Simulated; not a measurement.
# Sn2Cd2S8Li4, PBE: a self-consistent calculation at fixed positions

Program: an electronic-structure code (development build), plane waves with its own PAW datasets. The cell is disordered. It was generated, and needn't be a real material.

## Input

Lengths are in Å, energies in eV and positions fractional. Keys for the starting density, mixing and convergence are left out.

```yaml
crystal:
  lattice:
    - [7.442097, -1.552176, -0.608574]
    - [0.647658, 6.674565, 0.475002]
    - [0.08823, -0.988481, 7.025893]
  atoms:
    - { symbol: Sn, position: [0.318755, 0.823597, 0.284955] }
    - { symbol: Sn, position: [0.367827, 0.494014, 0.870183] }
    - { symbol: Cd, position: [0.08036, 0.282891, 0.568006] }
    - { symbol: Cd, position: [0.720603, 0.469608, 0.664391] }
    - { symbol: S, position: [0.68371, 0.878568, 0.406388] }
    - { symbol: S, position: [0.415182, 0.429187, 0.411703] }
    - { symbol: S, position: [0.887683, 0.240283, 0.926476] }
    - { symbol: S, position: [0.147927, 0.36979, 0.169649] }
    - { symbol: S, position: [0.923357, 0.962108, 0.156705] }
    - { symbol: S, position: [0.910637, 0.870961, 0.693308] }
    - { symbol: S, position: [0.709522, 0.604091, 0.05951] }
    - { symbol: S, position: [0.052211, 0.666224, 0.964822] }
    - { symbol: Li, position: [0.708689, 0.260139, 0.265015] }
    - { symbol: Li, position: [0.202543, 0.061846, 0.905642] }
    - { symbol: Li, position: [0.559762, 0.947687, 0.97059] }
    - { symbol: Li, position: [0.954593, 0.632905, 0.364045] }
kpoints:
  mp_grid: { grid: [3, 3, 3], shift: [0.5, 0.0, 0.0] }
magnetization:
  spin_polarized: false
scf:
  occupations: { method: fermi_dirac }
  lower_state_search: "off"
hamiltonian:
  pseudopotentials: { kind: paw }
  xc: pbe
basis:
  ecutwfc: 420
```

## Result

- Free energy: -36591.6432 eV per cell, -2286.9777 eV per atom (its zero depends on the PAW datasets)
- Energy extrapolated to zero smearing: -36591.4911 eV per cell
- Valence electrons: 128
- k-points at the start of the run: 14
- Spin: not polarised

Electrons near each atom are the smooth valence density's integral over a sphere (radii in Å: Sn 1.40, Cd 1.40, S 1.32, Li 1.40). The spheres may overlap, only waves up to 11 Å⁻¹ are summed, and the values aren't ionic charges.

| Atom | Electrons |
|---|---|
| Sn 1 | 11.98 |
| Sn 2 | 12.06 |
| Cd 3 | 18.56 |
| Cd 4 | 18.60 |
| S 5 | 5.07 |
| S 6 | 5.08 |
| S 7 | 5.08 |
| S 8 | 5.11 |
| S 9 | 5.06 |
| S 10 | 5.05 |
| S 11 | 5.10 |
| S 12 | 5.08 |
| Li 13 | 2.46 |
| Li 14 | 2.50 |
| Li 15 | 2.37 |
| Li 16 | 2.56 |

Long-wave Fourier components of the smooth valence density, as the integral over the cell of the density times exp(-iG·r), in electrons:

| h k l | d, Å | Re | Im |
|---|---|---|---|
| 1 0 0 | 7.569 | 12.6 | 0.42 |
| 0 0 1 | 7.072 | -8.35 | 9.63 |
| 0 1 0 | 6.662 | -27.7 | -6.63 |
| 1 -1 0 | 5.318 | 11.6 | 10.9 |
| 1 0 -1 | 5.292 | 7.35 | -9.40 |
| 1 0 1 | 5.051 | -18.9 | 1.62 |
| 0 1 -1 | 5.034 | -13.6 | 35.4 |
| 1 1 0 | 4.734 | 5.67 | -18.9 |
| 0 1 1 | 4.684 | 19.8 | -9.64 |
| 1 -1 1 | 4.302 | 3.76 | 12.6 |
| 1 -1 -1 | 4.200 | -8.01 | -16.3 |
| 1 1 -1 | 4.089 | 1.98 | 14.9 |
| 1 1 1 | 3.796 | 15.9 | 18.6 |
| 2 0 0 | 3.784 | -11.4 | -1.41 |

This state isn't known to be the ground state.
